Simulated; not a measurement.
# K4Zr2, PBE: a self-consistent calculation at fixed positions

Program: an electronic-structure code (development build), plane waves with its own PAW datasets. The cell is strained, with displaced atoms. It was generated, and needn't be a real material.

## Input

Lengths are in Å, energies in eV and positions fractional. Keys for the starting density, mixing and convergence are left out.

```yaml
crystal:
  lattice:
    - [3.39151, 5.647397, 0.154288]
    - [3.372215, -5.636245, -0.153233]
    - [-0.001113, -0.187421, -7.263539]
  atoms:
    - { symbol: K, position: [0.718553, 0.391882, 0.778707] }
    - { symbol: K, position: [0.321422, 0.619705, 0.265627] }
    - { symbol: Zr, position: [0.317653, 0.714409, 0.764534] }
    - { symbol: Zr, position: [0.671251, 0.396803, 0.230684] }
    - { symbol: K, position: [0.976704, 0.000771, 0.00813] }
    - { symbol: K, position: [0.053551, 0.035697, 0.465926] }
kpoints:
  mp_grid: { grid: [3, 3, 3], shift: [0.0, 0.5, 0.5] }
magnetization:
  spin_polarized: false
scf:
  occupations: { method: fermi_dirac }
  lower_state_search: "off"
hamiltonian:
  pseudopotentials: { kind: paw }
  xc: pbe
basis:
  ecutwfc: 420
```

## Result

- Free energy: -14509.9555 eV per cell, -2418.3259 eV per atom (its zero depends on the PAW datasets)
- Energy extrapolated to zero smearing: -14509.6939 eV per cell
- Valence electrons: 60
- k-points at the start of the run: 14
- Spin: not polarised

Electrons near each atom are the smooth valence density's integral over a sphere (radii in Å: K 1.40, Zr 1.40). The spheres may overlap, only waves up to 11 Å⁻¹ are summed, and the values aren't ionic charges.

| Atom | Electrons |
|---|---|
| K 1 | 7.87 |
| K 2 | 7.87 |
| Zr 3 | 9.75 |
| Zr 4 | 9.78 |
| K 5 | 7.84 |
| K 6 | 7.83 |

Long-wave Fourier components of the smooth valence density, as its integral over the cell times exp(-iG·r), in electrons:

| h k l | d, Å | Re | Im |
|---|---|---|---|
| 0 0 1 | 7.256 | 3.05 | -2.13 |
| 1 0 0 | 5.808 | 1.03 | -1.06 |
| 0 1 0 | 5.791 | -6.43 | 2.32 |
| 1 -1 0 | 5.636 | -0.14 | -2.91 |
| 1 0 -1 | 4.596 | -2.52 | 4.61 |
| 0 1 1 | 4.587 | -5.99 | 3.18 |
| 1 -1 -1 | 4.570 | 0.27 | 7.67 |
| 1 0 1 | 4.475 | 1.78 | 5.42 |
| 0 1 -1 | 4.468 | 3.60 | -2.41 |
| 1 -1 1 | 4.341 | -2.09 | -8.36 |
| 0 0 2 | 3.628 | -13.5 | 4.52 |
| 1 1 0 | 3.382 | 31.9 | -7.70 |
| 2 -1 0 | 3.289 | 32.1 | 2.15 |
| 1 -2 0 | 3.280 | 29.8 | 9.53 |

This state isn't known to be the ground state.
